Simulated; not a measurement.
# Sb2Zn2Sr, r2SCAN0: a self-consistent calculation at fixed positions

Program: an electronic-structure code (development build), plane waves with its own PAW datasets. The cell is a crystal's, with a point defect. It was generated, and needn't be a real material.

## Input

Lengths are in Å, energies in eV and positions fractional. Keys for the starting density, mixing and convergence are left out.

```yaml
crystal:
  lattice:
    - [2.341931, 4.081641, -0.018941]
    - [-2.267774, 4.038826, -0.007282]
    - [-0.019991, -0.02596, 7.786663]
  atoms:
    - { symbol: Sb, position: [0.365722, 0.288067, 0.607985] }
    - { symbol: Zn, position: [0.671921, 0.705988, 0.349117] }
    - { symbol: Sr, position: [0.964979, 0.026927, 0.977666] }
    - { symbol: Sb, position: [0.296752, 0.358067, 0.271062] }
    - { symbol: Zn, position: [0.715758, 0.647901, 0.729321] }
kpoints:
  mp_grid: { grid: [3, 3, 1], shift: [0, 0, 0] }
magnetization:
  spin_polarized: false
scf:
  occupations: { method: fermi_dirac }
hamiltonian:
  pseudopotentials: { kind: paw }
  xc: r2scan0
basis:
  ecutwfc: 500
```

## Result

The hybrid ran on the mesh above. Its free energy and density were then corrected to a 5×5×3 mesh, by adding the change that an r2SCAN run showed between the two meshes.

- Free energy: -23202.3193 eV per cell, -4640.4639 eV per atom (its zero depends on the PAW datasets)
- Valence electrons: 64
- k-points at the start of the run: 5
- Spin: not polarised

Electrons near each atom are the smooth valence density's integral over a sphere (radii in Å: Sb 1.40, Zn 1.40, Sr 1.40). The spheres may overlap, only waves up to 11 Å⁻¹ are summed, and the values aren't ionic charges.

| Atom | Electrons |
|---|---|
| Sb 1 | 13.17 |
| Zn 2 | 11.07 |
| Sr 3 | 7.96 |
| Sb 4 | 13.31 |
| Zn 5 | 11.18 |

Long-wave Fourier components of the smooth valence density, as its integral over the cell times exp(-iG·r), in electrons:

| h k l | d, Å | Re | Im |
|---|---|---|---|
| 0 0 1 | 7.787 | -11.9 | -1.67 |
| 1 1 0 | 4.060 | -19.7 | 4.22 |
| 1 0 0 | 4.040 | -11.2 | 0.74 |
| 0 1 0 | 3.977 | -11.9 | -2.97 |
| 0 0 2 | 3.893 | -14.8 | 0.48 |
| 1 1 -1 | 3.609 | 10.4 | -4.95 |
| 1 0 -1 | 3.598 | 21.3 | 1.60 |
| 1 1 1 | 3.590 | 20.1 | -0.58 |
| 1 0 1 | 3.575 | 6.12 | 3.52 |
| 0 1 1 | 3.543 | 8.42 | 3.86 |
| 0 1 -1 | 3.540 | 11.7 | -0.36 |
| 1 1 -2 | 2.819 | 6.01 | 2.34 |
| 1 0 -2 | 2.814 | 17.3 | -5.45 |
| 1 1 2 | 2.801 | 23.3 | 3.04 |

This state isn't known to be the ground state.
